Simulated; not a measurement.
# Cu2S2, B3LYP: a self-consistent calculation at fixed positions

Program: an electronic-structure code (development build), plane waves with its own PAW datasets. The cell is a known structure type with other elements put in, at an estimated volume. It was generated, and needn't be a real material.

## Input

Lengths are in Å, energies in eV and positions fractional. Keys for the starting density, mixing and convergence are left out.

```yaml
crystal:
  lattice:
    - [1.8910677, 3.27542063, 0.0]
    - [-1.8910677, 3.27542063, 0.0]
    - [0.0, 0.0, 6.05695555]
  atoms:
    - { symbol: Cu, position: [0.33333, 0.33334, 0.0], spin: 1.0 }
    - { symbol: Cu, position: [0.66666, 0.66667, 0.5], spin: 1.0 }
    - { symbol: S, position: [0.33333, 0.33334, 0.3821] }
    - { symbol: S, position: [0.66666, 0.66667, 0.8821] }
kpoints:
  mp_grid: { grid: [3, 3, 2], shift: [0, 0, 0] }
magnetization:
  spin_polarized: true
scf:
  occupations: { method: fermi_dirac }
hamiltonian:
  pseudopotentials: { kind: paw }
  xc: b3lyp
basis:
  ecutwfc: 420
```

## Result

The hybrid ran on the mesh above. Its free energy and density were then corrected to a 6×6×3 mesh, by adding the change that a BLYP run showed between the two meshes.

- Free energy: -15078.5607 eV per cell, -3769.6402 eV per atom (its zero depends on the PAW datasets)
- Valence electrons: 50
- k-points at the start of the run: 6
- Spin: collinear
- Total spin moment of the cell: about -0.3 μB

Electrons near each atom are the smooth valence density's integral over a sphere (radii in Å: Cu 1.40, S 1.32). The spheres may overlap, only waves up to 11 Å⁻¹ are summed, and the values aren't ionic charges. The spin moments are the program's own, from other spheres that don't overlap.

| Atom | Electrons | Spin moment, μB |
|---|---|---|
| Cu 1 | 18.76 | -0.07 |
| Cu 2 | 18.76 | -0.07 |
| S 3 | 5.35 | -0.07 |
| S 4 | 5.35 | -0.07 |

Long-wave Fourier components of the smooth valence density, as its integral over the cell times exp(-iG·r), in electrons:

| h k l | d, Å | Re | Im |
|---|---|---|---|
| 0 1 0 | 3.275 | -18.1 | 0.00 |
| 1 0 0 | 3.275 | -18.1 | 0.00 |
| 1 1 0 | 3.275 | -18.1 | 0.00 |
| 0 0 2 | 3.029 | 29.7 | 5.24 |
| 0 1 1 | 2.881 | -2.83 | -21.7 |
| 0 1 -1 | 2.881 | 2.83 | -21.7 |
| 1 0 1 | 2.881 | -2.83 | -21.7 |
| 1 0 -1 | 2.881 | 2.83 | -21.7 |
| 1 1 1 | 2.881 | 2.83 | 21.7 |
| 1 1 -1 | 2.881 | -2.83 | 21.7 |
| 0 1 2 | 2.224 | -12.5 | -1.23 |
| 0 1 -2 | 2.224 | -12.5 | 1.23 |
| 1 0 2 | 2.224 | -12.5 | -1.23 |
| 1 0 -2 | 2.224 | -12.5 | 1.23 |

This state isn't known to be the ground state.
